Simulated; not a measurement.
# Zr4Cu2S8, a composed functional: a self-consistent calculation at fixed positions

Program: an electronic-structure code (development build), plane waves with its own PAW datasets. The cell is disordered. It was generated, and needn't be a real material.

## Input

Lengths are in Å, energies in eV and positions fractional. Keys for the starting density, mixing and convergence are left out.

```yaml
crystal:
  lattice:
    - [6.755514, -0.387263, -0.423546]
    - [0.054467, 6.830719, -0.107208]
    - [0.471501, 1.322823, 6.688052]
  atoms:
    - { symbol: Zr, position: [0.007325, 0.705707, 0.867747] }
    - { symbol: Zr, position: [0.403108, 0.581276, 0.274917] }
    - { symbol: Zr, position: [0.715558, 0.24185, 0.883188] }
    - { symbol: Zr, position: [0.195539, 0.263866, 0.006914] }
    - { symbol: Cu, position: [0.841743, 0.933976, 0.504025] }
    - { symbol: Cu, position: [0.547663, 0.158049, 0.309356] }
    - { symbol: S, position: [0.062315, 0.800898, 0.261597] }
    - { symbol: S, position: [0.513396, 0.797406, 0.692263] }
    - { symbol: S, position: [0.715038, 0.568078, 0.561041] }
    - { symbol: S, position: [0.407983, 0.928387, 0.973105] }
    - { symbol: S, position: [0.24418, 0.258546, 0.571366] }
    - { symbol: S, position: [0.724464, 0.874494, 0.156975] }
    - { symbol: S, position: [0.81463, 0.527981, 0.224088] }
    - { symbol: S, position: [0.89989, 0.29462, 0.497314] }
kpoints:
  mp_grid: { grid: [3, 3, 3], shift: [0.5, 0.0, 0.0] }
magnetization:
  spin_polarized: false
scf:
  occupations: { method: methfessel_paxton, width: 0.028 }
  lower_state_search: "off"
hamiltonian:
  pseudopotentials: { kind: paw }
  xc:
    exchange: { pbe: { weight: 1.0, kappa: 1.164, mu: 0.1902 } }
    correlation: { pbe: { weight: 1.0, beta: 0.0606 } }
basis:
  ecutwfc: 420
```

## Result

- Free energy: -37101.2614 eV per cell, -2650.0901 eV per atom (its zero depends on the PAW datasets)
- Energy extrapolated to zero smearing: -37101.2617 eV per cell
- Valence electrons: 134
- k-points at the start of the run: 14
- Spin: not polarised

Electrons near each atom are the smooth valence density's integral over a sphere (radii in Å: Zr 1.40, Cu 1.40, S 1.32). The spheres may overlap, only waves up to 11 Å⁻¹ are summed, and the values aren't ionic charges.

| Atom | Electrons |
|---|---|
| Zr 1 | 9.69 |
| Zr 2 | 9.74 |
| Zr 3 | 9.72 |
| Zr 4 | 9.73 |
| Cu 5 | 18.37 |
| Cu 6 | 18.14 |
| S 7 | 5.27 |
| S 8 | 5.15 |
| S 9 | 5.38 |
| S 10 | 5.28 |
| S 11 | 5.11 |
| S 12 | 5.32 |
| S 13 | 5.38 |
| S 14 | 5.31 |

Long-wave Fourier components of the smooth valence density, as its integral over the cell times exp(-iG·r), in electrons:

| h k l | d, Å | Re | Im |
|---|---|---|---|
| 1 0 0 | 6.772 | -4.61 | 22.5 |
| 0 0 1 | 6.724 | -9.40 | -17.0 |
| 0 1 0 | 6.714 | 14.1 | -4.83 |
| 0 1 1 | 5.243 | -15.8 | -5.04 |
| 1 -1 0 | 4.887 | 1.06 | -1.53 |
| 1 0 1 | 4.784 | -0.14 | -1.95 |
| 1 0 -1 | 4.759 | 0.22 | -36.4 |
| 1 1 0 | 4.657 | -5.88 | 28.5 |
| 0 1 -1 | 4.376 | -5.04 | -1.61 |
| 1 -1 -1 | 4.215 | -11.1 | -11.0 |
| 1 1 1 | 4.080 | 8.73 | -12.6 |
| 1 -1 1 | 3.735 | -18.3 | -6.34 |
| 1 1 -1 | 3.618 | -19.8 | -11.1 |
| 2 0 0 | 3.386 | 0.74 | 6.99 |

This state isn't known to be the ground state.
